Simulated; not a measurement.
# NiSr2O3Rh6Sc2, a composed functional: a self-consistent calculation at fixed positions

Program: an electronic-structure code (development build), plane waves with its own PAW datasets. The cell is a stack of two films. It was generated, and needn't be a real material.

## Input

Lengths are in Å, energies in eV and positions fractional. Keys for the starting density, mixing and convergence are left out.

```yaml
crystal:
  lattice:
    - [3.732765, 0.000254, -0.007784]
    - [-0.000269, -3.940771, -0.001705]
    - [-0.031159, 0.006441, 14.906256]
  atoms:
    - { symbol: Ni, position: [0.657353, 0.510951, 0.349331] }
    - { symbol: Sr, position: [0.169753, 0.019876, 0.224033] }
    - { symbol: Sr, position: [0.6603, 0.521007, 0.058415] }
    - { symbol: O, position: [0.176817, 0.012154, 0.072144] }
    - { symbol: O, position: [0.668865, 0.515869, 0.217552] }
    - { symbol: O, position: [0.653952, 0.036303, 0.341579] }
    - { symbol: Rh, position: [0.462486, 0.538473, 0.476775] }
    - { symbol: Rh, position: [0.453604, 0.541724, 0.756208] }
    - { symbol: Rh, position: [0.947194, 0.541142, 0.615658] }
    - { symbol: Rh, position: [0.954579, 0.533897, 0.894752] }
    - { symbol: Rh, position: [0.954037, 0.038222, 0.479917] }
    - { symbol: Rh, position: [0.949716, 0.03962, 0.75399] }
    - { symbol: Sc, position: [0.445429, 0.029847, 0.612289] }
    - { symbol: Sc, position: [0.460927, 0.037799, 0.892115] }
kpoints:
  mp_grid: { grid: [5, 5, 2], shift: [0.0, 0.0, 0.0] }
magnetization:
  spin_polarized: false
scf:
  occupations: { method: fermi_dirac }
  lower_state_search: "off"
hamiltonian:
  pseudopotentials: { kind: paw }
  xc: { exchange: r2scan, correlation: pbe }
basis:
  ecutwfc: 500
```

## Result

- Free energy: -57434.6703 eV per cell, -4102.4764 eV per atom (its zero depends on the PAW datasets)
- Energy extrapolated to zero smearing: -57434.5065 eV per cell
- Valence electrons: 180
- k-points at the start of the run: 26
- Spin: not polarised

Electrons near each atom are the smooth valence density's integral over a sphere (radii in Å: Ni 1.38, Sr 1.40, O 0.95, Rh 1.40, Sc 1.40). The spheres may overlap, only waves up to 11 Å⁻¹ are summed, and the values aren't ionic charges.

| Atom | Electrons |
|---|---|
| Ni 1 | 18.37 |
| Sr 2 | 8.14 |
| Sr 3 | 8.17 |
| O 4 | 5.62 |
| O 5 | 5.67 |
| O 6 | 5.65 |
| Rh 7 | 16.55 |
| Rh 8 | 16.33 |
| Rh 9 | 16.33 |
| Rh 10 | 16.41 |
| Rh 11 | 16.20 |
| Rh 12 | 16.33 |
| Sc 13 | 9.81 |
| Sc 14 | 9.67 |

Long-wave Fourier components of the smooth valence density, as its integral over the cell times exp(-iG·r), in electrons:

| h k l | d, Å | Re | Im |
|---|---|---|---|
| 0 0 1 | 14.906 | -27.6 | 23.0 |
| 0 0 2 | 7.453 | -3.09 | 16.0 |
| 0 0 3 | 4.969 | -7.39 | -6.17 |
| 0 1 0 | 3.941 | -20.0 | 3.00 |
| 0 1 -1 | 3.811 | 6.33 | -1.00 |
| 0 1 1 | 3.809 | 2.05 | 0.67 |
| 1 0 0 | 3.733 | -2.06 | 20.4 |
| 0 0 4 | 3.727 | 1.43 | -2.72 |
| 1 0 -1 | 3.624 | -4.25 | -24.3 |
| 1 0 1 | 3.617 | 15.9 | 5.70 |
| 0 1 -2 | 3.485 | -1.59 | 11.2 |
| 0 1 2 | 3.482 | 0.25 | -9.41 |
| 1 0 -2 | 3.343 | 19.4 | 7.11 |
| 1 0 2 | 3.332 | -10.8 | -14.0 |

This state isn't known to be the ground state.
